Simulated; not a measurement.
# SrBiCs2Cl6, PBE: a self-consistent calculation at fixed positions

Program: an electronic-structure code (development build), plane waves with its own PAW datasets. The cell is a known structure type with other elements put in, then strained and with its atoms displaced. It was generated, and needn't be a real material.

## Input

Lengths are in Å, energies in eV and positions fractional. Keys for the starting density, mixing and convergence are left out.

```yaml
crystal:
  lattice:
    - [-0.04056, 5.599959, 5.554227]
    - [5.454162, 0.029614, 5.484053]
    - [5.542955, 5.618578, -0.059178]
  atoms:
    - { symbol: Sr, position: [0.984402, 0.997528, 0.993567] }
    - { symbol: Bi, position: [0.570789, 0.4848, 0.442358] }
    - { symbol: Cs, position: [0.232015, 0.196136, 0.295861] }
    - { symbol: Cs, position: [0.720872, 0.809689, 0.716499] }
    - { symbol: Cl, position: [0.749679, 0.259787, 0.212693] }
    - { symbol: Cl, position: [0.255836, 0.780043, 0.202842] }
    - { symbol: Cl, position: [0.335348, 0.720163, 0.758062] }
    - { symbol: Cl, position: [0.775199, 0.263603, 0.728295] }
    - { symbol: Cl, position: [0.252357, 0.240534, 0.764852] }
    - { symbol: Cl, position: [0.78705, 0.708291, 0.239449] }
kpoints:
  mp_grid: { grid: [3, 3, 3], shift: [0.0, 0.0, 0.0] }
magnetization:
  spin_polarized: false
scf:
  occupations: { method: fermi_dirac }
  lower_state_search: "off"
hamiltonian:
  pseudopotentials: { kind: paw }
  xc: pbe
basis:
  ecutwfc: 420
```

## Result

- Free energy: -33774.8795 eV per cell, -3377.4880 eV per atom (its zero depends on the PAW datasets)
- Energy extrapolated to zero smearing: -33774.8208 eV per cell
- Valence electrons: 85
- k-points at the start of the run: 14
- Spin: not polarised

Electrons near each atom are the smooth valence density's integral over a sphere (radii in Å: Sr 1.40, Bi 1.40, Cs 1.40, Cl 1.28). The spheres may overlap, only waves up to 11 Å⁻¹ are summed, and the values aren't ionic charges.

| Atom | Electrons |
|---|---|
| Sr 1 | 8.15 |
| Bi 2 | 12.72 |
| Cs 3 | 6.67 |
| Cs 4 | 6.68 |
| Cl 5 | 6.29 |
| Cl 6 | 6.23 |
| Cl 7 | 6.21 |
| Cl 8 | 6.26 |
| Cl 9 | 6.20 |
| Cl 10 | 6.31 |

Long-wave Fourier components of the smooth valence density, as its integral over the cell times exp(-iG·r), in electrons:

| h k l | d, Å | Re | Im |
|---|---|---|---|
| 0 0 1 | 6.477 | -3.45 | -3.43 |
| 1 0 0 | 6.449 | -4.98 | 6.40 |
| 1 1 1 | 6.385 | -1.96 | 0.40 |
| 0 1 0 | 6.340 | -1.91 | -1.53 |
| 1 0 1 | 5.594 | 18.0 | -6.18 |
| 1 1 0 | 5.548 | 18.1 | -10.3 |
| 0 1 1 | 5.518 | 17.4 | 7.15 |
| 1 0 -1 | 3.959 | 12.7 | -3.75 |
| 1 1 2 | 3.946 | 15.7 | 3.73 |
| 2 1 1 | 3.943 | 12.3 | -1.46 |
| 0 1 -1 | 3.935 | 13.9 | -1.24 |
| 1 -1 0 | 3.911 | 13.7 | -3.19 |
| 1 2 1 | 3.867 | 14.7 | -0.04 |
| 1 0 2 | 3.380 | 3.51 | -2.20 |

This state isn't known to be the ground state.
